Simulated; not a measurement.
# Se6Mn2U2, PBE: a self-consistent calculation at fixed positions

Program: an electronic-structure code (development build), plane waves with its own PAW datasets. The cell matches entry 1532578 of the Crystallography Open Database, at 1.018 times its volume per atom.

## Input

Lengths are in Å, energies in eV and positions fractional. Keys for the starting density, mixing and convergence are left out.

```yaml
crystal:
  lattice:
    - [1.97698574, 6.38962193, 0.0]
    - [1.97698574, -6.38962193, 0.0]
    - [0.0, 0.0, -9.20145792]
  atoms:
    - { symbol: Se, position: [0.08702, 0.91298, 0.75] }
    - { symbol: Se, position: [0.91298, 0.08702, 0.25] }
    - { symbol: Mn, position: [0.0, 0.0, 0.0] }
    - { symbol: Mn, position: [0.0, 0.0, 0.5] }
    - { symbol: U, position: [0.74949, 0.25051, 0.75] }
    - { symbol: U, position: [0.25051, 0.74949, 0.25] }
    - { symbol: Se, position: [0.35334, 0.64666, 0.93962] }
    - { symbol: Se, position: [0.64666, 0.35334, 0.43962] }
    - { symbol: Se, position: [0.64666, 0.35334, 0.06038] }
    - { symbol: Se, position: [0.35334, 0.64666, 0.56038] }
kpoints:
  mp_grid: { grid: [5, 5, 2], shift: [0.0, 0.0, 0.0] }
magnetization:
  spin_polarized: true
scf:
  occupations: { method: fermi_dirac }
hamiltonian:
  pseudopotentials: { kind: paw }
  xc: pbe
basis:
  ecutwfc: 420
```

## Result

- Free energy: -68801.8547 eV per cell, -6880.1855 eV per atom (its zero depends on the PAW datasets)
- Energy extrapolated to zero smearing: -68801.6564 eV per cell
- Valence electrons: 154
- k-points at the start of the run: 18
- Spin: collinear
- Total spin moment of the cell: about 13.7 μB

Electrons near each atom are the smooth valence density's integral over a sphere (radii in Å: Se 1.40, Mn 1.40, U 1.40). The spheres may overlap, only waves up to 11 Å⁻¹ are summed, and the values aren't ionic charges. The spin moments are the program's own, from other spheres that don't overlap.

| Atom | Electrons | Spin moment, μB |
|---|---|---|
| Se 1 | 15.17 | -0.03 |
| Se 2 | 15.17 | -0.03 |
| Mn 3 | 13.95 | 4.09 |
| Mn 4 | 13.95 | 4.09 |
| U 5 | 10.83 | 2.16 |
| U 6 | 10.83 | 2.16 |
| Se 7 | 15.05 | -0.03 |
| Se 8 | 15.05 | -0.03 |
| Se 9 | 15.05 | -0.03 |
| Se 10 | 15.05 | -0.03 |

Long-wave Fourier components of the smooth valence density, as the integral over the cell of the density times exp(-iG·r), in electrons:

| h k l | d, Å | Re | Im |
|---|---|---|---|
| 1 -1 0 | 6.390 | 2.74 | 0.00 |
| 1 -1 1 | 5.248 | 5.04 | 0.00 |
| 1 -1 -1 | 5.248 | -5.04 | 0.00 |
| 0 0 2 | 4.601 | 18.9 | 0.00 |
| 0 1 0 | 3.777 | 14.2 | 0.00 |
| 1 0 0 | 3.777 | 14.2 | 0.00 |
| 1 -1 2 | 3.734 | 16.8 | 0.00 |
| 1 -1 -2 | 3.734 | 16.8 | 0.00 |
| 0 1 1 | 3.494 | -13.0 | 0.00 |
| 0 1 -1 | 3.494 | 13.0 | 0.00 |
| 1 0 1 | 3.494 | 13.0 | 0.00 |
| 1 0 -1 | 3.494 | -13.0 | 0.00 |
| 2 -2 0 | 3.195 | -18.4 | 0.00 |
| 2 -2 1 | 3.018 | 26.1 | 0.00 |

This state isn't known to be the ground state. An open f shell has many self-consistent states, and a run often ends in a higher one.
